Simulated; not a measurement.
# YTaBa2O6, PBE with spin-orbit coupling: a self-consistent calculation at fixed positions

Program: an electronic-structure code (development build), plane waves with its own PAW datasets. The cell is strained, with displaced atoms. It was generated, and needn't be a real material.

## Input

Lengths are in Å, energies in eV and positions fractional. Keys for the starting density, mixing and convergence are left out.

```yaml
crystal:
  lattice:
    - [-0.01139, 4.263965, 4.215592]
    - [4.257457, -0.037004, 4.241206]
    - [4.233643, 4.265765, -0.01319]
  atoms:
    - { symbol: "Y", position: [0.999697, 0.986314, 0.011458] }
    - { symbol: Ta, position: [0.481054, 0.533786, 0.505957] }
    - { symbol: Ba, position: [0.252208, 0.248212, 0.251725] }
    - { symbol: Ba, position: [0.759603, 0.728218, 0.745038] }
    - { symbol: O, position: [0.726678, 0.255243, 0.276489] }
    - { symbol: O, position: [0.238849, 0.758826, 0.245742] }
    - { symbol: O, position: [0.265473, 0.733767, 0.724724] }
    - { symbol: O, position: [0.762989, 0.248381, 0.722575] }
    - { symbol: O, position: [0.253046, 0.24702, 0.776491] }
    - { symbol: O, position: [0.722476, 0.729474, 0.273322] }
kpoints:
  mp_grid: { grid: [4, 4, 4], shift: [0.5, 0.0, 0.5] }
magnetization:
  noncollinear: true
  spin_orbit: true
scf:
  occupations: { method: fermi_dirac }
hamiltonian:
  pseudopotentials: { kind: paw_fr }
  xc: pbe
basis:
  ecutwfc: 420
```

## Result

- Free energy: -29132.8181 eV per cell, -2913.2818 eV per atom (its zero depends on the PAW datasets)
- Energy extrapolated to zero smearing: -29132.8181 eV per cell
- Valence electrons: 80
- k-points at the start of the run: 32
- Spin: spinor wavefunctions, with every site's spin moment under 0.01 μB

Electrons near each atom are the smooth valence density's integral over a sphere (radii in Å: Y 1.40, Ta 1.40, Ba 1.40, O 0.95). The spheres may overlap, only waves up to 11 Å⁻¹ are summed, and the values aren't ionic charges.

| Atom | Electrons |
|---|---|
| Y 1 | 9.31 |
| Ta 2 | 11.98 |
| Ba 3 | 7.36 |
| Ba 4 | 7.35 |
| O 5 | 5.65 |
| O 6 | 5.72 |
| O 7 | 5.85 |
| O 8 | 5.65 |
| O 9 | 5.67 |
| O 10 | 5.79 |

Long-wave Fourier components of the smooth valence density, as the integral over the cell of the density times exp(-iG·r), in electrons:

| h k l | d, Å | Re | Im |
|---|---|---|---|
| 0 1 0 | 4.948 | -3.18 | 2.28 |
| 0 0 1 | 4.911 | -4.36 | -0.32 |
| 1 0 0 | 4.909 | -2.79 | -1.16 |
| 1 1 1 | 4.891 | -4.04 | 1.13 |
| 1 0 1 | 4.283 | 15.4 | -1.14 |
| 0 1 1 | 4.251 | 15.5 | -3.39 |
| 1 1 0 | 4.235 | 15.7 | -1.86 |
| 1 -1 0 | 3.030 | 9.42 | 0.87 |
| 0 1 -1 | 3.025 | 9.71 | -0.49 |
| 1 1 2 | 3.005 | 9.64 | -4.48 |
| 1 2 1 | 3.005 | 9.39 | -1.79 |
| 2 1 1 | 2.998 | 9.77 | -0.41 |
| 1 0 -1 | 2.996 | 9.86 | -2.25 |
| 1 -1 1 | 2.591 | -0.57 | -2.45 |

This state isn't known to be the ground state.
